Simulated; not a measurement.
# Ho2Au4, r2SCAN: a self-consistent calculation at fixed positions

Program: an electronic-structure code (development build), plane waves with its own PAW datasets. The cell matches entry 1510420 of the Crystallography Open Database, at 0.975 times its volume per atom.

## Input

Lengths are in Å, energies in eV and positions fractional. Keys for the starting density, mixing and convergence are left out.

```yaml
crystal:
  lattice:
    - [0.0, 0.0, 8.86480863]
    - [-3.64552069, 3.64552069, 0.0]
    - [1.82276035, 1.82276035, -4.43240432]
  atoms:
    - { symbol: Ho, position: [0.0, 0.0, 0.0], spin: 4.0 }
    - { symbol: Ho, position: [0.5, 0.5, 0.0], spin: -4.0 }
    - { symbol: Au, position: [0.342, 0.0, 0.0], spin: 0.0 }
    - { symbol: Au, position: [0.842, 0.5, 0.0], spin: 0.0 }
    - { symbol: Au, position: [0.158, 0.5, 0.0], spin: 0.0 }
    - { symbol: Au, position: [0.658, 0.0, 0.0], spin: 0.0 }
kpoints:
  mp_grid: { grid: [4, 4, 7], shift: [0.0, 0.5, 0.5] }
magnetization:
  spin_polarized: true
scf:
  occupations: { method: cold, width: 0.0298 }
hamiltonian:
  pseudopotentials: { kind: paw }
  xc: r2scan
basis:
  ecutwfc: 500
```

## Result

- Free energy: -75323.2005 eV per cell, -12553.8668 eV per atom (its zero depends on the PAW datasets)
- Energy extrapolated to zero smearing: -75323.2005 eV per cell
- Valence electrons: 118
- k-points at the start of the run: 56 (the crystal's symmetry wasn't imposed)
- Spin: collinear
- Total spin moment of the cell: about 0.0 μB

Electrons near each atom are the smooth valence density's integral over a sphere (radii in Å: Ho 1.40, Au 1.40). The spheres may overlap, only waves up to 11 Å⁻¹ are summed, and the values aren't ionic charges. The spin moments are the program's own, from other spheres that don't overlap.

| Atom | Electrons | Spin moment, μB |
|---|---|---|
| Ho 1 | 18.90 | 3.98 |
| Ho 2 | 18.90 | -3.98 |
| Au 3 | 17.99 | 0.00 |
| Au 4 | 17.99 | 0.00 |
| Au 5 | 17.99 | 0.00 |
| Au 6 | 17.99 | 0.00 |

Long-wave Fourier components of the smooth valence density, as its integral over the cell times exp(-iG·r), in electrons:

| h k l | d, Å | Re | Im |
|---|---|---|---|
| 2 0 -1 | 4.432 | 8.88 | 0.00 |
| 1 1 -1 | 3.372 | 0.67 | 0.00 |
| 1 -1 -1 | 3.372 | 0.67 | 0.00 |
| 1 -1 0 | 3.372 | 0.67 | 0.00 |
| 1 1 0 | 3.372 | 0.67 | 0.00 |
| 0 0 1 | 2.578 | 64.1 | 0.00 |
| 0 2 0 | 2.578 | 64.1 | 0.00 |
| 3 1 -2 | 2.296 | 55.7 | 0.00 |
| 3 -1 -2 | 2.296 | 55.7 | 0.00 |
| 3 -1 -1 | 2.296 | 55.7 | 0.00 |
| 3 1 -1 | 2.296 | 55.7 | 0.00 |
| 2 0 -2 | 2.228 | 7.60 | 0.00 |
| 2 0 0 | 2.228 | 7.59 | 0.00 |
| 2 2 -1 | 2.228 | 7.60 | 0.00 |

This state isn't known to be the ground state. An open f shell has many self-consistent states, and a run often ends in a higher one.
